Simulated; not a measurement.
# NiEuLi2O2, PBE: a self-consistent calculation at fixed positions

Program: an electronic-structure code (development build), plane waves with its own PAW datasets. The cell is a known structure type with other elements put in, at an estimated volume. It was generated, and needn't be a real material.

## Input

Lengths are in Å, energies in eV and positions fractional. Keys for the starting density, mixing and convergence are left out.

```yaml
crystal:
  lattice:
    - [0.0, 4.01861726, 0.0]
    - [4.01861726, 0.0, 0.0]
    - [2.00930914, 2.00930914, -5.05740224]
  atoms:
    - { symbol: Ni, position: [0.0, 0.0, 0.0] }
    - { symbol: Eu, position: [0.581, 0.581, 0.838] }
    - { symbol: Li, position: [0.266, 0.766, 0.468] }
    - { symbol: Li, position: [0.766, 0.266, 0.468] }
    - { symbol: O, position: [0.833, 0.833, 0.334] }
    - { symbol: O, position: [0.159, 0.159, 0.682] }
kpoints:
  mp_grid: { grid: [5, 5, 4], shift: [0.0, 0.0, 0.0] }
magnetization:
  spin_polarized: true
scf:
  occupations: { method: fermi_dirac, width: 0.1007 }
hamiltonian:
  pseudopotentials: { kind: paw }
  xc: pbe
basis:
  ecutwfc: 420
```

## Result

- Free energy: -16152.6823 eV per cell, -2692.1137 eV per atom (its zero depends on the PAW datasets)
- Energy extrapolated to zero smearing: -16152.6621 eV per cell
- Valence electrons: 53
- k-points at the start of the run: 33
- Spin: collinear
- Total spin moment of the cell: about 7.0 μB

Electrons near each atom are the smooth valence density's integral over a sphere (radii in Å: Ni 1.38, Eu 1.40, Li 1.40, O 0.95). The spheres may overlap, only waves up to 11 Å⁻¹ are summed, and the values aren't ionic charges. The spin moments are the program's own, from other spheres that don't overlap.

| Atom | Electrons | Spin moment, μB |
|---|---|---|
| Ni 1 | 19.32 | -0.12 |
| Eu 2 | 14.92 | 6.70 |
| Li 3 | 2.98 | 0.01 |
| Li 4 | 2.98 | 0.01 |
| O 5 | 5.75 | -0.02 |
| O 6 | 5.78 | -0.02 |

Long-wave Fourier components of the smooth valence density, as its integral over the cell times exp(-iG·r), in electrons:

| h k l | d, Å | Re | Im |
|---|---|---|---|
| 0 0 1 | 5.057 | 13.5 | 10.8 |
| 0 1 1 | 3.735 | 10.1 | -5.80 |
| 1 0 1 | 3.735 | 10.1 | -5.80 |
| 0 1 0 | 3.735 | 10.1 | 5.80 |
| 1 0 0 | 3.735 | 10.1 | 5.80 |
| 1 1 1 | 2.842 | 27.5 | 0.00 |
| 1 -1 0 | 2.842 | 27.5 | 0.00 |
| 0 1 2 | 2.583 | 4.20 | -7.88 |
| 1 0 2 | 2.583 | 4.20 | -7.88 |
| 0 1 -1 | 2.583 | 4.20 | 7.88 |
| 1 0 -1 | 2.583 | 4.20 | 7.88 |
| 0 0 2 | 2.529 | 7.63 | 9.28 |
| 1 1 0 | 2.477 | 16.1 | -7.78 |
| 1 1 2 | 2.477 | 16.1 | 7.78 |

This state isn't known to be the ground state.
